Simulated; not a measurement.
# B6Si, PBEsol: a self-consistent calculation at fixed positions

Program: an electronic-structure code (development build), plane waves with its own PAW datasets. The cell matches entry 1511645 of the Crystallography Open Database, at 1.024 times its volume per atom.

## Input

Lengths are in Å, energies in eV and positions fractional. Keys for the starting density, mixing and convergence are left out.

```yaml
crystal:
  lattice:
    - [4.162232, 0.0, 0.0]
    - [0.0, 4.162232, 0.0]
    - [0.0, 0.0, 4.162232]
  atoms:
    - { symbol: B, position: [0.21, 0.5, 0.5] }
    - { symbol: B, position: [0.5, 0.21, 0.5] }
    - { symbol: B, position: [0.79, 0.5, 0.5] }
    - { symbol: B, position: [0.5, 0.79, 0.5] }
    - { symbol: B, position: [0.5, 0.5, 0.21] }
    - { symbol: B, position: [0.5, 0.5, 0.79] }
    - { symbol: Si, position: [0.0, 0.0, 0.0] }
kpoints:
  mp_grid: { grid: [4, 4, 4], shift: [0.0, 0.0, 0.0] }
magnetization:
  spin_polarized: false
scf:
  occupations: { method: fermi_dirac }
  lower_state_search: "off"
hamiltonian:
  pseudopotentials: { kind: paw }
  xc: pbesol
basis:
  ecutwfc: 420
```

## Result

- Free energy: -1533.8124 eV per cell, -219.1161 eV per atom (its zero depends on the PAW datasets)
- Energy extrapolated to zero smearing: -1533.8038 eV per cell
- Valence electrons: 22
- k-points at the start of the run: 10
- Spin: not polarised

Electrons near each atom are the smooth valence density's integral over a sphere (radii in Å: B 1.15, Si 1.40). The spheres may overlap, only waves up to 11 Å⁻¹ are summed, and the values aren't ionic charges.

| Atom | Electrons |
|---|---|
| B 1 | 3.59 |
| B 2 | 3.59 |
| B 3 | 3.59 |
| B 4 | 3.59 |
| B 5 | 3.59 |
| B 6 | 3.59 |
| Si 7 | 2.40 |

Long-wave Fourier components of the smooth valence density, as its integral over the cell times exp(-iG·r), in electrons:

| h k l | d, Å | Re | Im |
|---|---|---|---|
| 0 0 1 | 4.162 | -5.36 | 0.00 |
| 0 1 0 | 4.162 | -5.36 | 0.00 |
| 1 0 0 | 4.162 | -5.36 | 0.00 |
| 0 1 1 | 2.943 | 2.21 | 0.00 |
| 0 1 -1 | 2.943 | 2.21 | 0.00 |
| 1 0 1 | 2.943 | 2.21 | 0.00 |
| 1 0 -1 | 2.943 | 2.21 | 0.00 |
| 1 1 0 | 2.943 | 2.21 | 0.00 |
| 1 -1 0 | 2.943 | 2.21 | 0.00 |
| 1 1 1 | 2.403 | 1.72 | 0.00 |
| 1 1 -1 | 2.403 | 1.72 | 0.00 |
| 1 -1 1 | 2.403 | 1.72 | 0.00 |
| 1 -1 -1 | 2.403 | 1.72 | 0.00 |
| 0 0 2 | 2.081 | 1.52 | 0.00 |

This state isn't known to be the ground state.
